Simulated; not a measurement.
# SmBr3Cs, r2SCAN +U with spin-orbit coupling: a self-consistent calculation at fixed positions

Program: an electronic-structure code (development build), plane waves with its own PAW datasets. The cell is a known structure type with other elements put in, at an estimated volume. It was generated, and needn't be a real material.

## Input

Lengths are in Å, energies in eV and positions fractional. Keys for the starting density, mixing and convergence are left out.

```yaml
crystal:
  lattice:
    - [6.2895381, 0.0, 0.0]
    - [0.0, 6.2895381, 0.0]
    - [0.0, 0.0, 6.2895381]
  atoms:
    - { symbol: Sm, position: [0.0, 0.0, 0.0] }
    - { symbol: Br, position: [0.5, 0.0, 0.0] }
    - { symbol: Br, position: [0.0, 0.5, 0.0] }
    - { symbol: Br, position: [0.0, 0.0, 0.5] }
    - { symbol: Cs, position: [0.5, 0.5, 0.5] }
kpoints:
  mp_grid: { grid: [3, 3, 3], shift: [0.5, 0.5, 0.5] }
magnetization:
  noncollinear: true
  spin_orbit: true
scf:
  occupations: { method: gaussian, width: 0.0538 }
hamiltonian:
  pseudopotentials: { kind: paw_fr }
  xc: r2scan
  hubbard:
    projectors: all-electron-ortho-atomic
    sites: [{ species: Sm, l: f, u_eff: 5.51 }]
basis:
  ecutwfc: 500
```

## Result

- Free energy: -22287.4150 eV per cell, -4457.4830 eV per atom (its zero depends on the PAW datasets)
- Energy extrapolated to zero smearing: -22287.4150 eV per cell
- Valence electrons: 46
- k-points at the start of the run: 14 (the crystal's symmetry wasn't imposed)
- Spin: spinor wavefunctions, with every site's spin moment under 0.01 μB

Electrons near each atom are the smooth valence density's integral over a sphere (radii in Å: Sm 1.40, Br 1.40, Cs 1.40). The spheres may overlap, only waves up to 11 Å⁻¹ are summed, and the values aren't ionic charges.

| Atom | Electrons |
|---|---|
| Sm 1 | 13.69 |
| Br 2 | 6.09 |
| Br 3 | 6.09 |
| Br 4 | 6.09 |
| Cs 5 | 6.66 |

Eigenvalues of the Hubbard occupation matrices (spin and orbital together):

- Sm 1 4f: 0.00 0.00 0.00 0.00 0.00 0.00 0.00 0.00 1.00 1.00 1.00 1.00 1.00 1.00

Long-wave Fourier components of the smooth valence density, as its integral over the cell times exp(-iG·r), in electrons:

| h k l | d, Å | Re | Im |
|---|---|---|---|
| 0 0 1 | 6.290 | 12.6 | 0.00 |
| 0 1 0 | 6.290 | 12.6 | 0.00 |
| 1 0 0 | 6.290 | 12.6 | 0.00 |
| 0 1 1 | 4.447 | 11.9 | 0.00 |
| 0 1 -1 | 4.447 | 11.9 | 0.00 |
| 1 0 1 | 4.447 | 11.9 | 0.00 |
| 1 0 -1 | 4.447 | 11.9 | 0.00 |
| 1 1 0 | 4.447 | 11.9 | 0.00 |
| 1 -1 0 | 4.447 | 11.9 | 0.00 |
| 1 1 1 | 3.631 | -5.53 | 0.00 |
| 1 1 -1 | 3.631 | -5.54 | 0.00 |
| 1 -1 1 | 3.631 | -5.53 | 0.00 |
| 1 -1 -1 | 3.631 | -5.53 | 0.00 |
| 0 0 2 | 3.145 | 22.0 | 0.00 |

A later search on this cell and these settings reached a state 1065 meV per atom lower, so the state above isn't the ground state. An open f shell has many self-consistent states, and a run often ends in a higher one.
